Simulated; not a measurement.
# AsYb, PBE: a self-consistent calculation at fixed positions

Program: an electronic-structure code (development build), plane waves with its own PAW datasets. The cell is a crystal's, with a point defect. It was generated, and needn't be a real material.

## Input

Lengths are in Å, energies in eV and positions fractional. Keys for the starting density, mixing and convergence are left out.

```yaml
crystal:
  lattice:
    - [0.002888, 2.814365, 2.855755]
    - [2.832448, -0.000365, 2.859009]
    - [2.818318, 2.803489, 0.013765]
  atoms:
    - { symbol: As, position: [0.997578, 0.984214, 0.007859] }
    - { symbol: Yb, position: [0.503423, 0.499854, 0.49767] }
kpoints:
  mp_grid: { grid: [6, 6, 6], shift: [0.5, 0.0, 0.5] }
magnetization:
  spin_polarized: false
scf:
  occupations: { method: fermi_dirac }
  lower_state_search: "off"
hamiltonian:
  pseudopotentials: { kind: paw }
  xc: pbe
basis:
  ecutwfc: 420
```

## Result

- Free energy: -18653.4043 eV per cell, -9326.7021 eV per atom (its zero depends on the PAW datasets)
- Energy extrapolated to zero smearing: -18653.3376 eV per cell
- Valence electrons: 39
- k-points at the start of the run: 108
- Spin: not polarised

Electrons near each atom are the smooth valence density's integral over a sphere (radii in Å: As 1.40, Yb 1.40). The spheres may overlap, only waves up to 11 Å⁻¹ are summed, and the values aren't ionic charges.

| Atom | Electrons |
|---|---|
| As 1 | 14.25 |
| Yb 2 | 22.09 |

Long-wave Fourier components of the smooth valence density, as its integral over the cell times exp(-iG·r), in electrons:

| h k l | d, Å | Re | Im |
|---|---|---|---|
| 0 1 0 | 3.272 | -6.57 | 1.05 |
| 1 1 1 | 3.271 | -6.54 | 0.80 |
| 1 0 0 | 3.267 | -6.51 | 0.53 |
| 0 0 1 | 3.250 | -6.51 | -0.78 |
| 1 1 0 | 2.850 | 25.6 | 0.79 |
| 0 1 1 | 2.824 | 25.5 | 0.73 |
| 1 0 1 | 2.809 | 25.4 | -0.44 |
| 1 2 1 | 2.012 | 19.0 | 1.11 |
| 2 1 1 | 2.005 | 19.0 | 0.24 |
| 1 0 -1 | 2.000 | 19.0 | 0.03 |
| 0 1 -1 | 1.997 | 18.9 | 0.89 |
| 1 -1 0 | 1.996 | 18.9 | -0.86 |
| 1 1 2 | 1.988 | 18.8 | 0.21 |
| 2 2 1 | 1.719 | -3.97 | 1.33 |

This state isn't known to be the ground state.
